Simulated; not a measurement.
# NaP2Rh, r2SCAN: a self-consistent calculation at fixed positions

Program: an electronic-structure code (development build), plane waves with its own PAW datasets. The cell is a known structure type with other elements put in, at an estimated volume. It was generated, and needn't be a real material.

## Input

Lengths are in Å, energies in eV and positions fractional. Keys for the starting density, mixing and convergence are left out.

```yaml
crystal:
  lattice:
    - [3.506555, 0.0, 0.0]
    - [-1.753278, 3.036769, 0.0]
    - [0.0, -2.024509, 5.860106]
  atoms:
    - { symbol: Na, position: [0.0, 0.0, 0.0] }
    - { symbol: P, position: [0.234, 0.468, 0.702] }
    - { symbol: P, position: [0.766, 0.532, 0.298] }
    - { symbol: Rh, position: [0.5, 0.0, 0.5] }
kpoints:
  mp_grid: { grid: [6, 6, 3], shift: [0.0, 0.0, 0.5] }
magnetization:
  spin_polarized: false
scf:
  occupations: { method: fermi_dirac, width: 0.0733 }
  lower_state_search: "off"
hamiltonian:
  pseudopotentials: { kind: paw }
  xc: r2scan
basis:
  ecutwfc: 500
```

## Result

- Free energy: -9423.1372 eV per cell, -2355.7843 eV per atom (its zero depends on the PAW datasets)
- Energy extrapolated to zero smearing: -9423.1063 eV per cell
- Valence electrons: 36
- k-points at the start of the run: 34
- Spin: not polarised

Electrons near each atom are the smooth valence density's integral over a sphere (radii in Å: Na 1.40, P 1.39, Rh 1.40). The spheres may overlap, only waves up to 11 Å⁻¹ are summed, and the values aren't ionic charges.

| Atom | Electrons |
|---|---|
| Na 1 | 8.55 |
| P 2 | 4.79 |
| P 3 | 4.79 |
| Rh 4 | 16.84 |

Long-wave Fourier components of the smooth valence density, as its integral over the cell times exp(-iG·r), in electrons:

| h k l | d, Å | Re | Im |
|---|---|---|---|
| 0 0 1 | 5.860 | -9.04 | 0.00 |
| 1 0 0 | 2.993 | -3.76 | 0.00 |
| 1 -1 0 | 2.993 | -3.76 | 0.00 |
| 0 1 -1 | 2.993 | -3.76 | 0.00 |
| 0 0 2 | 2.930 | 14.3 | 0.00 |
| 0 1 0 | 2.870 | 13.7 | 0.00 |
| 1 0 -1 | 2.870 | 13.7 | 0.00 |
| 1 -1 1 | 2.870 | 13.7 | 0.00 |
| 1 0 1 | 2.498 | 17.0 | 0.00 |
| 0 1 -2 | 2.498 | 17.0 | 0.00 |
| 1 -1 -1 | 2.498 | 17.0 | 0.00 |
| 1 0 -2 | 2.298 | -1.58 | 0.00 |
| 1 -1 2 | 2.298 | -1.58 | 0.00 |
| 0 1 1 | 2.298 | -1.58 | 0.00 |

This state isn't known to be the ground state.
